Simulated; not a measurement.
# ScFAg2, a composed functional: a self-consistent calculation at fixed positions

Program: an electronic-structure code (development build), plane waves with its own PAW datasets. The cell is a known structure type with other elements put in, at an estimated volume, with no exact symmetry. It was generated, and needn't be a real material.

## Input

Lengths are in Å, energies in eV and positions fractional. Keys for the starting density, mixing and convergence are left out.

```yaml
crystal:
  lattice:
    - [0.02361817, 3.12504112, 3.15951303]
    - [3.04196609, 0.0351419, 3.14798831]
    - [3.03898243, 3.11053373, 0.03812556]
  atoms:
    - { symbol: Sc, position: [0.502472, 0.451345, 0.529846] }
    - { symbol: F, position: [0.941991, 0.916219, 0.081181] }
    - { symbol: Ag, position: [0.315673, 0.19473, 0.231366] }
    - { symbol: Ag, position: [0.823743, 0.716882, 0.733279] }
kpoints:
  mp_grid: { grid: [5, 5, 5], shift: [0.0, 0.0, 0.5] }
magnetization:
  spin_polarized: false
scf:
  occupations: { method: fermi_dirac }
  lower_state_search: "off"
hamiltonian:
  pseudopotentials: { kind: paw }
  xc: { exchange: slater, correlation: none }
basis:
  ecutwfc: 420
```

## Result

- Free energy: -17489.3678 eV per cell, -4372.3419 eV per atom (its zero depends on the PAW datasets)
- Energy extrapolated to zero smearing: -17489.3534 eV per cell
- Valence electrons: 56
- k-points at the start of the run: 63
- Spin: not polarised

Electrons near each atom are the smooth valence density's integral over a sphere (radii in Å: Sc 1.40, F 0.96, Ag 1.40). The spheres may overlap, only waves up to 11 Å⁻¹ are summed, and the values aren't ionic charges.

| Atom | Electrons |
|---|---|
| Sc 1 | 9.87 |
| F 2 | 6.60 |
| Ag 3 | 18.27 |
| Ag 4 | 18.26 |

Long-wave Fourier components of the smooth valence density, as its integral over the cell times exp(-iG·r), in electrons:

| h k l | d, Å | Re | Im |
|---|---|---|---|
| 1 1 1 | 3.601 | -4.59 | 1.56 |
| 1 0 0 | 3.564 | -1.03 | 1.86 |
| 0 1 0 | 3.548 | 0.09 | 1.29 |
| 0 0 1 | 3.544 | -1.74 | -1.48 |
| 1 1 0 | 3.134 | -15.7 | 10.2 |
| 1 0 1 | 3.100 | -12.6 | 6.14 |
| 0 1 1 | 3.029 | -11.6 | -8.70 |
| 2 1 1 | 2.222 | 24.5 | -5.43 |
| 1 2 1 | 2.187 | 24.7 | 9.36 |
| 0 1 -1 | 2.187 | 24.5 | 8.93 |
| 1 1 2 | 2.174 | 27.1 | 0.20 |
| 1 0 -1 | 2.169 | 22.9 | -5.55 |
| 1 -1 0 | 2.159 | 22.3 | -14.1 |
| 2 2 1 | 1.896 | 0.60 | 1.41 |

This state isn't known to be the ground state.
